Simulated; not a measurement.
# TiF6K2Na, PBE with on-site exact exchange: a self-consistent calculation at fixed positions

Program: an electronic-structure code (development build), plane waves with its own PAW datasets. The cell is a known structure type with other elements put in, at an estimated volume. It was generated, and needn't be a real material.

## Input

Lengths are in Å, energies in eV and positions fractional. Keys for the starting density, mixing and convergence are left out.

```yaml
crystal:
  lattice:
    - [0.0, 4.16289829, 4.16289829]
    - [4.16289829, 0.0, 4.16289829]
    - [4.16289829, 4.16289829, 0.0]
  symmetry: { detect: false, time_reversal: true }
  atoms:
    - { symbol: Ti, position: [0.0, 0.0, 0.0], spin: 1.0 }
    - { symbol: F, position: [0.7707, 0.2293, 0.2293] }
    - { symbol: F, position: [0.2293, 0.7707, 0.2293] }
    - { symbol: F, position: [0.2293, 0.7707, 0.7707] }
    - { symbol: F, position: [0.7707, 0.2293, 0.7707] }
    - { symbol: F, position: [0.2293, 0.2293, 0.7707] }
    - { symbol: F, position: [0.7707, 0.7707, 0.2293] }
    - { symbol: K, position: [0.25, 0.25, 0.25] }
    - { symbol: K, position: [0.75, 0.75, 0.75] }
    - { symbol: Na, position: [0.5, 0.5, 0.5] }
kpoints:
  mp_grid: { grid: [4, 4, 4], shift: [0.0, 0.0, 0.0] }
magnetization:
  spin_polarized: true
scf:
  occupations: { method: fermi_dirac }
  lower_state_search: standard
hamiltonian:
  pseudopotentials: { kind: paw }
  xc: pbe
  hubbard:
    projectors: all-electron-ortho-atomic
    sites: [{ species: Ti, l: d, exx: { coeff: 0.26 } }]
basis:
  ecutwfc: 420
```

## Result

- Free energy: -11922.7210 eV per cell, -1192.2721 eV per atom (its zero depends on the PAW datasets)
- Energy extrapolated to zero smearing: -11922.7210 eV per cell
- Valence electrons: 81
- k-points at the start of the run: 36
- Spin: collinear
- Total spin moment of the cell: about 1.0 μB

Electrons near each atom are the smooth valence density's integral over a sphere (radii in Å: Ti 1.40, F 0.96, K 1.40, Na 1.40). The spheres may overlap, only waves up to 11 Å⁻¹ are summed, and the values aren't ionic charges. The spin moments are the program's own, from other spheres that don't overlap.

| Atom | Electrons | Spin moment, μB |
|---|---|---|
| Ti 1 | 12.17 | 0.69 |
| F 2 | 6.76 | 0.01 |
| F 3 | 6.76 | 0.01 |
| F 4 | 6.76 | 0.01 |
| F 5 | 6.76 | 0.01 |
| F 6 | 6.77 | 0.01 |
| F 7 | 6.77 | 0.01 |
| K 8 | 7.82 | 0.00 |
| K 9 | 7.82 | 0.00 |
| Na 10 | 8.51 | 0.00 |

Eigenvalues of the Hubbard occupation matrices (spin up; spin down):

- Ti 1 3d: 0.10 0.10 0.19 0.19 0.99; 0.08 0.10 0.10 0.18 0.18

Long-wave Fourier components of the smooth valence density, as its integral over the cell times exp(-iG·r), in electrons:

| h k l | d, Å | Re | Im |
|---|---|---|---|
| 0 0 1 | 4.807 | 6.66 | 0.00 |
| 0 1 0 | 4.807 | 6.66 | 0.00 |
| 1 0 0 | 4.807 | 6.66 | 0.00 |
| 1 1 1 | 4.807 | 6.61 | 0.00 |
| 0 1 1 | 4.163 | 16.5 | 0.00 |
| 1 0 1 | 4.163 | 16.5 | 0.00 |
| 1 1 0 | 4.163 | 16.5 | 0.00 |
| 0 1 -1 | 2.944 | 13.5 | 0.00 |
| 1 0 -1 | 2.944 | 13.5 | 0.00 |
| 1 1 2 | 2.944 | 13.3 | 0.00 |
| 1 2 1 | 2.944 | 13.3 | 0.00 |
| 1 -1 0 | 2.944 | 13.5 | 0.00 |
| 2 1 1 | 2.944 | 13.3 | 0.00 |
| 0 1 2 | 2.510 | -1.13 | 0.00 |

This state isn't known to be the ground state.
